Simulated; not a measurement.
# Nd2Ga2, PBE +U: a self-consistent calculation at fixed positions

Program: an electronic-structure code (development build), plane waves with its own PAW datasets. The cell matches entry 2300738 of the Crystallography Open Database, at 0.989 times its volume per atom.

## Input

Lengths are in Å, energies in eV and positions fractional. Keys for the starting density, mixing and convergence are left out.

```yaml
crystal:
  lattice:
    - [2.07217111, 5.99604628, 0.0]
    - [2.07217111, -5.99604628, 0.0]
    - [0.0, 0.0, -4.16675754]
  atoms:
    - { symbol: Nd, position: [0.34524, 0.65476, 0.75], spin: 3.0 }
    - { symbol: Nd, position: [0.65476, 0.34524, 0.25], spin: 3.0 }
    - { symbol: Ga, position: [0.05698, 0.94302, 0.75], spin: 0.0 }
    - { symbol: Ga, position: [0.94302, 0.05698, 0.25], spin: 0.0 }
kpoints:
  mp_grid: { grid: [5, 5, 4], shift: [0.0, 0.0, 0.5] }
magnetization:
  spin_polarized: true
scf:
  occupations: { method: fermi_dirac, width: 0.0147 }
hamiltonian:
  pseudopotentials: { kind: paw }
  xc: pbe
  hubbard:
    projectors: all-electron-ortho-atomic
    sites: [{ species: Nd, l: f, u: 4.38, j: 0.66 }]
basis:
  ecutwfc: 420
```

## Result

- Free energy: -22230.7447 eV per cell, -5557.6862 eV per atom (its zero depends on the PAW datasets)
- Energy extrapolated to zero smearing: -22230.7437 eV per cell
- Valence electrons: 54
- k-points at the start of the run: 50 (the crystal's symmetry wasn't imposed)
- Spin: collinear
- Total spin moment of the cell: about 7.7 μB

Electrons near each atom are the smooth valence density's integral over a sphere (radii in Å: Nd 1.40, Ga 1.40). The spheres may overlap, only waves up to 11 Å⁻¹ are summed, and the values aren't ionic charges. The spin moments are the program's own, from other spheres that don't overlap.

| Atom | Electrons | Spin moment, μB |
|---|---|---|
| Nd 1 | 11.49 | 3.30 |
| Nd 2 | 11.49 | 3.30 |
| Ga 3 | 12.17 | 0.00 |
| Ga 4 | 12.17 | 0.00 |

Long-wave Fourier components of the smooth valence density, as its integral over the cell times exp(-iG·r), in electrons:

| h k l | d, Å | Re | Im |
|---|---|---|---|
| 1 -1 0 | 5.996 | 9.54 | 0.00 |
| 0 1 0 | 3.917 | 9.70 | 0.00 |
| 1 0 0 | 3.917 | 9.70 | 0.00 |
| 1 -1 1 | 3.422 | -1.14 | 0.00 |
| 1 -1 -1 | 3.422 | 1.14 | 0.00 |
| 2 -2 0 | 2.998 | -7.08 | 0.00 |
| 1 -2 0 | 2.877 | 20.3 | 0.00 |
| 2 -1 0 | 2.877 | 20.3 | 0.00 |
| 0 1 1 | 2.854 | -16.2 | 0.00 |
| 0 1 -1 | 2.854 | 16.2 | 0.00 |
| 1 0 1 | 2.854 | 16.2 | 0.00 |
| 1 0 -1 | 2.854 | -16.2 | 0.00 |
| 2 -2 1 | 2.434 | 22.2 | 0.00 |
| 2 -2 -1 | 2.434 | -22.2 | 0.00 |

This state isn't known to be the ground state. An open f shell has many self-consistent states, and a run often ends in a higher one.
